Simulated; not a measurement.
# Nd2Cr2As2O2, r2SCAN: a self-consistent calculation at fixed positions

Program: an electronic-structure code (development build), plane waves with its own PAW datasets. The cell matches entry 4336804 of the Crystallography Open Database, at 1.039 times its volume per atom.

## Input

Lengths are in Å, energies in eV and positions fractional. Keys for the starting density, mixing and convergence are left out.

```yaml
crystal:
  lattice:
    - [4.021144, 0.0, 0.0]
    - [0.0, 4.021144, 0.0]
    - [0.0, 0.0, 8.990346]
  atoms:
    - { symbol: Nd, position: [0.25, 0.25, 0.1346] }
    - { symbol: Nd, position: [0.75, 0.75, 0.8654] }
    - { symbol: Cr, position: [0.75, 0.25, 0.5] }
    - { symbol: Cr, position: [0.25, 0.75, 0.5] }
    - { symbol: As, position: [0.25, 0.25, 0.6688] }
    - { symbol: As, position: [0.75, 0.75, 0.3312] }
    - { symbol: O, position: [0.75, 0.25, 0.0] }
    - { symbol: O, position: [0.25, 0.75, 0.0] }
kpoints:
  mp_grid: { grid: [5, 5, 2], shift: [0.0, 0.0, 0.0] }
magnetization:
  spin_polarized: false
scf:
  occupations: { method: cold, width: 0.0622 }
hamiltonian:
  pseudopotentials: { kind: paw }
  xc: r2scan
basis:
  ecutwfc: 500
```

## Result

- Free energy: -32324.7468 eV per cell, -4040.5933 eV per atom (its zero depends on the PAW datasets)
- Energy extrapolated to zero smearing: -32324.7480 eV per cell
- Valence electrons: 98
- k-points at the start of the run: 26 (the crystal's symmetry wasn't imposed)
- Spin: not polarised

Electrons near each atom are the smooth valence density's integral over a sphere (radii in Å: Nd 1.40, Cr 1.40, As 1.40, O 0.95). The spheres may overlap, only waves up to 11 Å⁻¹ are summed, and the values aren't ionic charges.

| Atom | Electrons |
|---|---|
| Nd 1 | 11.51 |
| Nd 2 | 11.51 |
| Cr 3 | 13.32 |
| Cr 4 | 13.32 |
| As 5 | 14.28 |
| As 6 | 14.28 |
| O 7 | 5.72 |
| O 8 | 5.72 |

Long-wave Fourier components of the smooth valence density, as its integral over the cell times exp(-iG·r), in electrons:

| h k l | d, Å | Re | Im |
|---|---|---|---|
| 0 0 1 | 8.990 | -12.1 | 0.00 |
| 0 0 2 | 4.495 | 18.5 | 0.00 |
| 0 1 1 | 3.671 | 7.65 | 0.00 |
| 0 1 -1 | 3.671 | -7.68 | 0.00 |
| 1 0 1 | 3.671 | 7.68 | 0.00 |
| 1 0 -1 | 3.671 | -7.65 | 0.00 |
| 0 1 2 | 2.997 | -30.1 | 0.00 |
| 0 1 -2 | 2.997 | 30.1 | 0.00 |
| 1 0 2 | 2.997 | -30.1 | 0.00 |
| 1 0 -2 | 2.997 | 30.1 | 0.00 |
| 0 0 3 | 2.997 | -0.15 | 0.00 |
| 1 1 0 | 2.843 | -4.83 | 0.00 |
| 1 -1 0 | 2.843 | 4.82 | 0.00 |
| 1 1 1 | 2.711 | -7.31 | 0.00 |

This state isn't known to be the ground state.
